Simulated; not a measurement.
# Li2I2N4, HSE06: a self-consistent calculation at fixed positions

Program: an electronic-structure code (development build), plane waves with its own PAW datasets. The cell is a known structure type with other elements put in, then strained and with its atoms displaced. It was generated, and needn't be a real material.

## Input

Lengths are in Å, energies in eV and positions fractional. Keys for the starting density, mixing and convergence are left out.

```yaml
crystal:
  lattice:
    - [-0.126515, 5.028954, -0.065022]
    - [4.863494, -0.126515, 0.011355]
    - [2.35421, 2.532992, -6.213129]
  atoms:
    - { symbol: Li, position: [0.61249, 0.401858, 0.229444] }
    - { symbol: Li, position: [0.382568, 0.623547, 0.761572] }
    - { symbol: I, position: [0.869507, 0.124651, 0.744843] }
    - { symbol: I, position: [0.142281, 0.879658, 0.241759] }
    - { symbol: "N", position: [0.323216, 0.085286, 0.824489] }
    - { symbol: "N", position: [0.093593, 0.343101, 0.327292] }
    - { symbol: "N", position: [0.656931, 0.922372, 0.175245] }
    - { symbol: "N", position: [0.926228, 0.657702, 0.662413] }
kpoints:
  mp_grid: { grid: [2, 2, 2], shift: [0, 0, 0] }
magnetization:
  spin_polarized: false
scf:
  occupations: { method: fermi_dirac, width: 0.0115 }
hamiltonian:
  pseudopotentials: { kind: paw }
  xc: hse06
basis:
  ecutwfc: 420
```

## Result

The hybrid ran on the mesh above. Its free energy and density were then corrected to a 4×4×3 mesh, by adding the change that a PBE run showed between the two meshes.

- Free energy: -16964.4916 eV per cell, -2120.5615 eV per atom (its zero depends on the PAW datasets)
- Valence electrons: 60
- k-points at the start of the run: 8
- Spin: not polarised

Electrons near each atom are the smooth valence density's integral over a sphere (radii in Å: Li 1.40, I 1.40, N 1.02). The spheres may overlap, only waves up to 11 Å⁻¹ are summed, and the values aren't ionic charges.

| Atom | Electrons |
|---|---|
| Li 1 | 2.42 |
| Li 2 | 2.39 |
| I 3 | 14.69 |
| I 4 | 14.68 |
| N 5 | 4.38 |
| N 6 | 4.41 |
| N 7 | 4.38 |
| N 8 | 4.40 |

Long-wave Fourier components of the smooth valence density, as its integral over the cell times exp(-iG·r), in electrons:

| h k l | d, Å | Re | Im |
|---|---|---|---|
| 0 0 1 | 6.185 | 0.34 | -0.11 |
| 1 0 1 | 4.696 | -19.7 | 0.55 |
| 1 0 0 | 4.612 | 16.8 | -1.40 |
| 0 1 0 | 4.528 | 17.9 | -0.16 |
| 0 1 1 | 4.517 | 18.2 | 0.41 |
| 1 -1 0 | 3.585 | -1.18 | 0.12 |
| 1 1 1 | 3.406 | -0.50 | 0.00 |
| 1 0 2 | 3.228 | -3.65 | 0.05 |
| 0 1 -1 | 3.149 | -5.26 | 0.30 |
| 1 0 -1 | 3.147 | 5.91 | -1.64 |
| 0 1 2 | 3.138 | -5.88 | -0.61 |
| 1 -1 1 | 3.131 | -11.7 | -0.48 |
| 0 0 2 | 3.092 | -31.7 | -2.12 |
| 1 -1 -1 | 3.073 | 12.0 | -1.05 |

This state isn't known to be the ground state.
